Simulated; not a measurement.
# Pb2Ta2O7, r2SCAN: a self-consistent calculation at fixed positions

Program: an electronic-structure code (development build), plane waves with its own PAW datasets. The cell is a crystal's, with a point defect. It was generated, and needn't be a real material.

## Input

Lengths are in Å, energies in eV and positions fractional. Keys for the starting density, mixing and convergence are left out.

```yaml
crystal:
  lattice:
    - [0.012642, 5.514288, -0.025837]
    - [5.487405, 0.012642, 0.007612]
    - [2.741544, 2.792248, -6.139577]
  atoms:
    - { symbol: Pb, position: [0.62333, 0.874533, 0.247802] }
    - { symbol: Pb, position: [0.375133, 0.129814, 0.744361] }
    - { symbol: Ta, position: [0.874089, 0.626494, 0.761313] }
    - { symbol: Ta, position: [0.136997, 0.393463, 0.241393] }
    - { symbol: O, position: [0.645352, 0.306187, 0.914408] }
    - { symbol: O, position: [0.81556, 0.448925, 0.406225] }
    - { symbol: O, position: [0.272885, 0.163427, 0.417933] }
    - { symbol: O, position: [0.348923, 0.711941, 0.092208] }
    - { symbol: O, position: [0.196956, 0.566519, 0.585535] }
    - { symbol: O, position: [0.065663, 0.212092, 0.084067] }
    - { symbol: O, position: [0.726618, 0.848321, 0.571595] }
kpoints:
  mp_grid: { grid: [4, 4, 3], shift: [0.5, 0.5, 0.0] }
magnetization:
  spin_polarized: false
scf:
  occupations: { method: gaussian, width: 0.0447 }
  lower_state_search: "off"
hamiltonian:
  pseudopotentials: { kind: paw }
  xc: r2scan
basis:
  ecutwfc: 500
```

## Result

- Free energy: -47714.3169 eV per cell, -4337.6652 eV per atom (its zero depends on the PAW datasets)
- Energy extrapolated to zero smearing: -47714.3169 eV per cell
- Valence electrons: 96
- k-points at the start of the run: 24
- Spin: not polarised

Electrons near each atom are the smooth valence density's integral over a sphere (radii in Å: Pb 1.40, Ta 1.40, O 0.95). The spheres may overlap, only waves up to 11 Å⁻¹ are summed, and the values aren't ionic charges.

| Atom | Electrons |
|---|---|
| Pb 1 | 11.72 |
| Pb 2 | 11.71 |
| Ta 3 | 11.75 |
| Ta 4 | 12.57 |
| O 5 | 5.71 |
| O 6 | 5.75 |
| O 7 | 5.75 |
| O 8 | 5.79 |
| O 9 | 5.69 |
| O 10 | 5.68 |
| O 11 | 5.65 |

Long-wave Fourier components of the smooth valence density, as the integral over the cell of the density times exp(-iG·r), in electrons:

| h k l | d, Å | Re | Im |
|---|---|---|---|
| 0 0 1 | 6.130 | -4.24 | -3.90 |
| 1 0 1 | 5.047 | -6.80 | -3.84 |
| 0 1 0 | 5.014 | -5.58 | -4.45 |
| 1 0 0 | 5.011 | -1.32 | -3.17 |
| 0 1 1 | 5.003 | -0.23 | -4.62 |
| 1 1 1 | 3.899 | 4.36 | -4.16 |
| 1 -1 0 | 3.881 | -2.30 | 4.03 |
| 1 0 2 | 3.298 | -7.93 | -3.12 |
| 1 1 2 | 3.297 | 34.1 | -2.93 |
| 1 -1 1 | 3.292 | 26.3 | 2.35 |
| 1 1 0 | 3.283 | -30.6 | -3.57 |
| 0 1 -1 | 3.282 | 1.54 | -3.91 |
| 0 1 2 | 3.273 | 10.4 | -4.98 |
| 1 0 -1 | 3.269 | 1.39 | 0.81 |

This state isn't known to be the ground state.
